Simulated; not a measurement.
# Li2Cs4F11Ga2, r2SCAN: a self-consistent calculation at fixed positions

Program: an electronic-structure code (development build), plane waves with its own PAW datasets. The cell is a crystal's, with a point defect. It was generated, and needn't be a real material.

## Input

Lengths are in Å, energies in eV and positions fractional. Keys for the starting density, mixing and convergence are left out.

```yaml
crystal:
  lattice:
    - [3.0334, 5.294524, -0.062432]
    - [-3.060281, 5.25137, 4.920295]
    - [3.050692, -5.363181, 5.033377]
  atoms:
    - { symbol: Li, position: [0.97489, 0.264468, 0.257555] }
    - { symbol: Li, position: [0.031852, 0.751833, 0.730635] }
    - { symbol: Cs, position: [0.275572, 0.812504, 0.439963] }
    - { symbol: Cs, position: [0.323048, 0.320567, 0.977212] }
    - { symbol: Cs, position: [0.642063, 0.692738, 0.013615] }
    - { symbol: Cs, position: [0.634192, 0.179783, 0.527071] }
    - { symbol: F, position: [0.155378, 0.435301, 0.31553] }
    - { symbol: F, position: [0.136693, 0.931645, 0.829163] }
    - { symbol: F, position: [0.731277, 0.419561, 0.284681] }
    - { symbol: F, position: [0.117265, 0.738282, 0.013034] }
    - { symbol: F, position: [0.112869, 0.264425, 0.507062] }
    - { symbol: F, position: [0.28193, 0.049443, 0.181504] }
    - { symbol: F, position: [0.314046, 0.557703, 0.708454] }
    - { symbol: F, position: [0.902217, 0.014735, 0.174932] }
    - { symbol: F, position: [0.908058, 0.532685, 0.720741] }
    - { symbol: F, position: [0.86469, 0.753143, 0.493564] }
    - { symbol: F, position: [0.86155, 0.256658, 0.953431] }
    - { symbol: Ga, position: [0.018163, 0.975661, 0.005332] }
    - { symbol: Ga, position: [0.002668, 0.518615, 0.513069] }
kpoints:
  mp_grid: { grid: [4, 3, 3], shift: [0.0, 0.0, 0.5] }
magnetization:
  spin_polarized: false
scf:
  occupations: { method: gaussian, width: 0.0127 }
  lower_state_search: "off"
hamiltonian:
  pseudopotentials: { kind: paw }
  xc: r2scan
basis:
  ecutwfc: 500
```

## Result

- Free energy: -39661.2247 eV per cell, -2087.4329 eV per atom (its zero depends on the PAW datasets)
- Energy extrapolated to zero smearing: -39661.2244 eV per cell
- Valence electrons: 145
- k-points at the start of the run: 19
- Spin: not polarised

Electrons near each atom are the smooth valence density's integral over a sphere (radii in Å: Li 1.40, Cs 1.40, F 0.96, Ga 1.40). The spheres may overlap, only waves up to 11 Å⁻¹ are summed, and the values aren't ionic charges.

| Atom | Electrons |
|---|---|
| Li 1 | 5.18 |
| Li 2 | 5.08 |
| Cs 3 | 6.71 |
| Cs 4 | 6.71 |
| Cs 5 | 6.71 |
| Cs 6 | 6.69 |
| F 7 | 6.75 |
| F 8 | 6.85 |
| F 9 | 6.78 |
| F 10 | 6.84 |
| F 11 | 6.80 |
| F 12 | 6.78 |
| F 13 | 6.76 |
| F 14 | 6.87 |
| F 15 | 6.75 |
| F 16 | 6.85 |
| F 17 | 6.72 |
| Ga 18 | 14.43 |
| Ga 19 | 13.38 |

Long-wave Fourier components of the smooth valence density, as its integral over the cell times exp(-iG·r), in electrons:

| h k l | d, Å | Re | Im |
|---|---|---|---|
| 0 0 1 | 7.283 | 2.07 | -4.83 |
| 0 1 0 | 7.215 | -7.10 | 1.30 |
| 1 1 -1 | 5.300 | 41.7 | -7.53 |
| 0 1 -1 | 5.289 | 38.5 | 10.9 |
| 1 0 0 | 5.270 | 47.8 | -11.3 |
| 1 0 -1 | 5.249 | -3.12 | -3.88 |
| 1 1 0 | 5.155 | 5.93 | -0.28 |
| 0 1 1 | 4.976 | 15.6 | -6.91 |
| 1 1 -2 | 3.746 | -10.5 | 3.52 |
| 1 -1 0 | 3.706 | -2.76 | -9.58 |
| 1 2 -1 | 3.693 | -0.39 | -3.61 |
| 1 0 1 | 3.691 | 3.49 | -0.77 |
| 1 0 -2 | 3.669 | 12.5 | 1.75 |
| 1 -1 -1 | 3.642 | 19.2 | -0.34 |

This state isn't known to be the ground state.
